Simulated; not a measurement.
# Pd2C2N3, r2SCAN: a self-consistent calculation at fixed positions

Program: an electronic-structure code (development build), plane waves with its own PAW datasets. The cell is a crystal's, with a point defect. It was generated, and needn't be a real material.

## Input

Lengths are in Å, energies in eV and positions fractional. Keys for the starting density, mixing and convergence are left out.

```yaml
crystal:
  lattice:
    - [5.097633, 2.956092, 0.002453]
    - [-1.691718, 2.943113, 0.007664]
    - [1.695501, 0.995824, 4.830278]
  atoms:
    - { symbol: Pd, position: [0.50684, 0.474713, 0.997867] }
    - { symbol: Pd, position: [0.014156, 0.009471, 0.976179] }
    - { symbol: C, position: [0.006111, 0.471669, 0.502152] }
    - { symbol: C, position: [0.523693, 0.002369, 0.490589] }
    - { symbol: "N", position: [0.92004, 0.493659, 0.73702] }
    - { symbol: "N", position: [0.078491, 0.473697, 0.244276] }
    - { symbol: "N", position: [0.604395, 0.005817, 0.237473] }
kpoints:
  mp_grid: { grid: [4, 5, 4], shift: [0.0, 0.5, 0.5] }
magnetization:
  spin_polarized: false
scf:
  occupations: { method: fermi_dirac }
  lower_state_search: "off"
hamiltonian:
  pseudopotentials: { kind: paw }
  xc: r2scan
basis:
  ecutwfc: 500
```

## Result

- Free energy: -15623.3795 eV per cell, -2231.9114 eV per atom (its zero depends on the PAW datasets)
- Energy extrapolated to zero smearing: -15623.3126 eV per cell
- Valence electrons: 59
- k-points at the start of the run: 40
- Spin: not polarised

Electrons near each atom are the smooth valence density's integral over a sphere (radii in Å: Pd 1.40, C 1.06, N 1.02). The spheres may overlap, only waves up to 11 Å⁻¹ are summed, and the values aren't ionic charges.

| Atom | Electrons |
|---|---|
| Pd 1 | 16.96 |
| Pd 2 | 17.02 |
| C 3 | 5.49 |
| C 4 | 4.23 |
| N 5 | 5.48 |
| N 6 | 5.21 |
| N 7 | 5.26 |

Long-wave Fourier components of the smooth valence density, as its integral over the cell times exp(-iG·r), in electrons:

| h k l | d, Å | Re | Im |
|---|---|---|---|
| 1 0 0 | 5.457 | 4.11 | 2.39 |
| 0 0 1 | 4.829 | 23.6 | -1.98 |
| 1 0 1 | 4.573 | -1.79 | 4.41 |
| 0 1 0 | 3.395 | -3.37 | -4.11 |
| 1 0 -1 | 3.085 | 0.57 | -5.19 |
| 2 0 1 | 2.888 | 9.72 | -1.86 |
| 1 1 0 | 2.885 | 9.71 | 1.10 |
| 1 -1 0 | 2.880 | 9.95 | 0.50 |
| 0 1 1 | 2.783 | -0.06 | -3.80 |
| 0 1 -1 | 2.771 | 0.65 | -0.27 |
| 1 1 1 | 2.733 | 29.8 | 4.32 |
| 2 0 0 | 2.728 | 29.3 | -6.42 |
| 1 -1 1 | 2.718 | 30.0 | 1.10 |
| 1 0 2 | 2.601 | -2.70 | 0.28 |

This state isn't known to be the ground state.
